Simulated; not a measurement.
# PdSr2O3, r2SCAN: a self-consistent calculation at fixed positions

Program: an electronic-structure code (development build), plane waves with its own PAW datasets. The cell is strained, with displaced atoms. It was generated, and needn't be a real material.

## Input

Lengths are in Å, energies in eV and positions fractional. Keys for the starting density, mixing and convergence are left out.

```yaml
crystal:
  lattice:
    - [0.016517, 3.866522, 0.01496]
    - [3.457021, 0.014659, -0.029532]
    - [1.79042, 1.91647, -6.210159]
  atoms:
    - { symbol: Pd, position: [0.50403, 0.024153, 0.98768] }
    - { symbol: Sr, position: [0.131906, 0.617073, 0.70864] }
    - { symbol: Sr, position: [0.858971, 0.356502, 0.307164] }
    - { symbol: O, position: [0.340938, 0.811735, 0.334261] }
    - { symbol: O, position: [0.664361, 0.170016, 0.69112] }
    - { symbol: O, position: [0.006936, 0.018655, 0.991951] }
kpoints:
  mp_grid: { grid: [5, 5, 3], shift: [0.0, 0.5, 0.5] }
magnetization:
  spin_polarized: false
scf:
  occupations: { method: gaussian, width: 0.1493 }
  lower_state_search: "off"
hamiltonian:
  pseudopotentials: { kind: paw }
  xc: r2scan
basis:
  ecutwfc: 500
```

## Result

- Free energy: -15806.8091 eV per cell, -2634.4682 eV per atom (its zero depends on the PAW datasets)
- Energy extrapolated to zero smearing: -15806.8091 eV per cell
- Valence electrons: 56
- k-points at the start of the run: 38
- Spin: not polarised

Electrons near each atom are the smooth valence density's integral over a sphere (radii in Å: Pd 1.40, Sr 1.40, O 0.95). The spheres may overlap, only waves up to 11 Å⁻¹ are summed, and the values aren't ionic charges.

| Atom | Electrons |
|---|---|
| Pd 1 | 18.09 |
| Sr 2 | 8.29 |
| Sr 3 | 8.17 |
| O 4 | 5.69 |
| O 5 | 5.80 |
| O 6 | 5.85 |

Long-wave Fourier components of the smooth valence density, as the integral over the cell of the density times exp(-iG·r), in electrons:

| h k l | d, Å | Re | Im |
|---|---|---|---|
| 0 0 1 | 6.202 | 11.8 | 2.15 |
| 1 0 0 | 3.700 | -5.99 | 0.37 |
| 1 0 1 | 3.683 | -7.58 | -0.20 |
| 0 1 1 | 3.345 | 18.1 | -1.60 |
| 0 1 0 | 3.315 | 14.0 | -2.75 |
| 0 0 2 | 3.101 | 2.72 | 4.01 |
| 1 0 -1 | 2.835 | -5.94 | 0.64 |
| 1 0 2 | 2.813 | -6.41 | -2.10 |
| 0 1 2 | 2.675 | 14.3 | 0.65 |
| 0 1 -1 | 2.630 | 12.9 | -3.21 |
| 1 1 1 | 2.588 | -21.6 | 0.42 |
| 1 -1 0 | 2.566 | -21.5 | 0.03 |
| 1 1 2 | 2.395 | 0.26 | -0.28 |
| 1 -1 -1 | 2.386 | -0.64 | -0.35 |

This state isn't known to be the ground state.
